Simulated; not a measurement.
# F5ZrV, PBE: a self-consistent calculation at fixed positions

Program: an electronic-structure code (development build), plane waves with its own PAW datasets. The cell is a crystal's, with a point defect. It was generated, and needn't be a real material.

## Input

Lengths are in Å, energies in eV and positions fractional. Keys for the starting density, mixing and convergence are left out.

```yaml
crystal:
  lattice:
    - [-0.038285, 4.133839, 4.010677]
    - [3.960252, -0.032728, 4.005121]
    - [4.017058, 4.185088, -0.089534]
  atoms:
    - { symbol: F, position: [0.249363, 0.737206, 0.757998] }
    - { symbol: F, position: [0.757248, 0.275135, 0.763135] }
    - { symbol: F, position: [0.763521, 0.237031, 0.250273] }
    - { symbol: F, position: [0.284402, 0.241336, 0.71911] }
    - { symbol: F, position: [0.732633, 0.788423, 0.254167] }
    - { symbol: Zr, position: [0.981103, 0.023169, 0.016427] }
    - { symbol: V, position: [0.474136, 0.535059, 0.480367] }
kpoints:
  mp_grid: { grid: [4, 4, 4], shift: [0.5, 0.5, 0.0] }
magnetization:
  spin_polarized: false
scf:
  occupations: { method: fermi_dirac }
  lower_state_search: "off"
hamiltonian:
  pseudopotentials: { kind: paw }
  xc: pbe
basis:
  ecutwfc: 420
```

## Result

- Free energy: -11142.0321 eV per cell, -1591.7189 eV per atom (its zero depends on the PAW datasets)
- Energy extrapolated to zero smearing: -11141.8263 eV per cell
- Valence electrons: 60
- k-points at the start of the run: 32
- Spin: not polarised

Electrons near each atom are the smooth valence density's integral over a sphere (radii in Å: F 0.96, Zr 1.40, V 1.40). The spheres may overlap, only waves up to 11 Å⁻¹ are summed, and the values aren't ionic charges.

| Atom | Electrons |
|---|---|
| F 1 | 6.73 |
| F 2 | 6.71 |
| F 3 | 6.83 |
| F 4 | 6.72 |
| F 5 | 6.76 |
| Zr 6 | 10.62 |
| V 7 | 12.11 |

Long-wave Fourier components of the smooth valence density, as its integral over the cell times exp(-iG·r), in electrons:

| h k l | d, Å | Re | Im |
|---|---|---|---|
| 0 0 1 | 4.784 | -2.54 | 4.11 |
| 1 0 0 | 4.706 | -3.20 | 5.57 |
| 0 1 0 | 4.694 | -0.97 | -5.28 |
| 1 1 1 | 4.645 | 0.69 | 4.23 |
| 1 0 1 | 4.175 | 35.5 | 3.32 |
| 1 1 0 | 4.051 | 23.6 | 0.29 |
| 0 1 1 | 4.007 | 22.7 | -5.07 |
| 0 1 -1 | 2.938 | 7.95 | 0.46 |
| 1 1 2 | 2.897 | 8.06 | 2.55 |
| 1 -1 0 | 2.885 | 6.98 | 5.69 |
| 1 0 -1 | 2.883 | -1.96 | 3.37 |
| 2 1 1 | 2.878 | 8.30 | 4.60 |
| 1 2 1 | 2.816 | -2.65 | -4.45 |
| 1 0 2 | 2.524 | -3.42 | -8.11 |

This state isn't known to be the ground state.
